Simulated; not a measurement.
# Mn2Sn2O6, a composed functional: a self-consistent calculation at fixed positions

Program: an electronic-structure code (development build), plane waves with its own PAW datasets. The cell matches entry 1004021 of the Crystallography Open Database, at 1.012 times its volume per atom.

## Input

Lengths are in Å, energies in eV and positions fractional. Keys for the starting density, mixing and convergence are left out.

```yaml
crystal:
  lattice:
    - [0.0, -3.04189, 4.437919]
    - [2.5114, -1.716377, -4.437919]
    - [3.251962, 1.716377, 4.437919]
  atoms:
    - { symbol: Mn, position: [0.6383, 0.3617, 0.0851] }
    - { symbol: Mn, position: [0.3617, 0.6383, 0.9149] }
    - { symbol: Sn, position: [0.8488, 0.1512, 0.4536] }
    - { symbol: Sn, position: [0.1512, 0.8488, 0.5464] }
    - { symbol: O, position: [0.04, 0.557, 0.744] }
    - { symbol: O, position: [0.443, 0.227, 0.744] }
    - { symbol: O, position: [0.773, 0.96, 0.744] }
    - { symbol: O, position: [0.96, 0.443, 0.256] }
    - { symbol: O, position: [0.557, 0.773, 0.256] }
    - { symbol: O, position: [0.227, 0.04, 0.256] }
kpoints:
  mp_grid: { grid: [2, 2, 2], shift: [0, 0, 0] }
magnetization:
  spin_polarized: false
scf:
  occupations: { method: fermi_dirac }
hamiltonian:
  pseudopotentials: { kind: paw }
  xc:
    exchange: pbe
    correlation: pbe
    exx: [{ coeff: 0.339, omega: 1.035 }, { coeff: 0.085 }]
basis:
  ecutwfc: 420
```

## Result

The hybrid ran on the mesh above. Its free energy and density were then corrected to a 4×4×4 mesh, by adding the change that a PBE run showed between the two meshes.

- Free energy: -23249.4971 eV per cell, -2324.9497 eV per atom (its zero depends on the PAW datasets)
- Valence electrons: 94
- k-points at the start of the run: 4
- Spin: not polarised

Electrons near each atom are the smooth valence density's integral over a sphere (radii in Å: Mn 1.40, Sn 1.40, O 0.95). The spheres may overlap, only waves up to 11 Å⁻¹ are summed, and the values aren't ionic charges.

| Atom | Electrons |
|---|---|
| Mn 1 | 14.14 |
| Mn 2 | 14.14 |
| Sn 3 | 12.62 |
| Sn 4 | 12.62 |
| O 5 | 5.72 |
| O 6 | 5.72 |
| O 7 | 5.72 |
| O 8 | 5.72 |
| O 9 | 5.72 |
| O 10 | 5.72 |

Long-wave Fourier components of the smooth valence density, as its integral over the cell times exp(-iG·r), in electrons:

| h k l | d, Å | Re | Im |
|---|---|---|---|
| 0 0 1 | 4.855 | -0.09 | 0.00 |
| 0 1 0 | 4.438 | -2.02 | 0.00 |
| 1 -1 1 | 4.438 | -2.02 | 0.00 |
| 1 0 0 | 4.438 | -2.02 | 0.00 |
| 1 0 1 | 3.925 | -14.2 | 0.00 |
| 0 1 -1 | 3.925 | -14.2 | 0.00 |
| 1 -1 0 | 3.925 | -14.2 | 0.00 |
| 0 1 1 | 2.869 | -27.9 | 0.00 |
| 1 0 -1 | 2.869 | -27.9 | 0.00 |
| 1 -1 2 | 2.869 | -27.9 | 0.00 |
| 1 1 0 | 2.690 | 22.2 | 0.00 |
| 1 -2 1 | 2.690 | 22.2 | 0.00 |
| 2 -1 1 | 2.690 | 22.2 | 0.00 |
| 1 0 2 | 2.470 | 5.97 | 0.00 |

This state isn't known to be the ground state.
